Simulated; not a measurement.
# Pt4Ga6, PBE: a self-consistent calculation at fixed positions

Program: an electronic-structure code (development build), plane waves with its own PAW datasets. The cell is strained, with displaced atoms. It was generated, and needn't be a real material.

## Input

Lengths are in Å, energies in eV and positions fractional. Keys for the starting density, mixing and convergence are left out.

```yaml
crystal:
  lattice:
    - [6.482055, 3.762053, 0.337929]
    - [-2.005661, 3.493544, -0.003154]
    - [0.208933, 0.116166, 5.14857]
  atoms:
    - { symbol: Pt, position: [0.157411, 0.474271, 0.183589] }
    - { symbol: Pt, position: [0.674022, 0.981189, 0.153653] }
    - { symbol: Pt, position: [0.336291, 0.017676, 0.832355] }
    - { symbol: Pt, position: [0.839478, 0.511477, 0.823895] }
    - { symbol: Ga, position: [0.00502, 0.010024, 0.981747] }
    - { symbol: Ga, position: [0.484749, 0.48943, 0.017356] }
    - { symbol: Ga, position: [0.135349, 0.497675, 0.640608] }
    - { symbol: Ga, position: [0.663952, 0.024651, 0.652115] }
    - { symbol: Ga, position: [0.347142, 0.994299, 0.357984] }
    - { symbol: Ga, position: [0.845064, 0.511844, 0.364716] }
kpoints:
  mp_grid: { grid: [3, 5, 4], shift: [0.5, 0.5, 0.0] }
magnetization:
  spin_polarized: false
scf:
  occupations: { method: fermi_dirac }
  lower_state_search: "off"
hamiltonian:
  pseudopotentials: { kind: paw }
  xc: pbe
basis:
  ecutwfc: 420
```

## Result

- Free energy: -72794.4210 eV per cell, -7279.4421 eV per atom (its zero depends on the PAW datasets)
- Energy extrapolated to zero smearing: -72794.3854 eV per cell
- Valence electrons: 150
- k-points at the start of the run: 31
- Spin: not polarised

Electrons near each atom are the smooth valence density's integral over a sphere (radii in Å: Pt 1.40, Ga 1.40). The spheres may overlap, only waves up to 11 Å⁻¹ are summed, and the values aren't ionic charges.

| Atom | Electrons |
|---|---|
| Pt 1 | 17.36 |
| Pt 2 | 17.31 |
| Pt 3 | 17.31 |
| Pt 4 | 17.43 |
| Ga 5 | 12.46 |
| Ga 6 | 12.38 |
| Ga 7 | 12.48 |
| Ga 8 | 12.26 |
| Ga 9 | 12.24 |
| Ga 10 | 12.42 |

Long-wave Fourier components of the smooth valence density, as its integral over the cell times exp(-iG·r), in electrons:

| h k l | d, Å | Re | Im |
|---|---|---|---|
| 1 0 0 | 7.471 | 3.44 | 0.52 |
| 0 0 1 | 5.133 | 22.9 | 1.14 |
| 1 0 1 | 4.423 | -4.34 | 2.06 |
| 1 0 -1 | 4.061 | -0.01 | -2.35 |
| 0 1 0 | 4.028 | -0.07 | -3.07 |
| 2 0 0 | 3.735 | -17.3 | 1.91 |
| 1 1 0 | 3.553 | -32.7 | 0.67 |
| 1 -1 0 | 3.539 | -24.3 | 0.01 |
| 0 1 -1 | 3.172 | 1.47 | -3.97 |
| 0 1 1 | 3.166 | 5.19 | 1.58 |
| 2 0 1 | 3.161 | 7.70 | 1.77 |
| 1 1 1 | 2.980 | 24.8 | 2.01 |
| 1 -1 1 | 2.976 | 34.9 | -0.42 |
| 2 0 -1 | 2.897 | 21.6 | -0.49 |

This state isn't known to be the ground state.
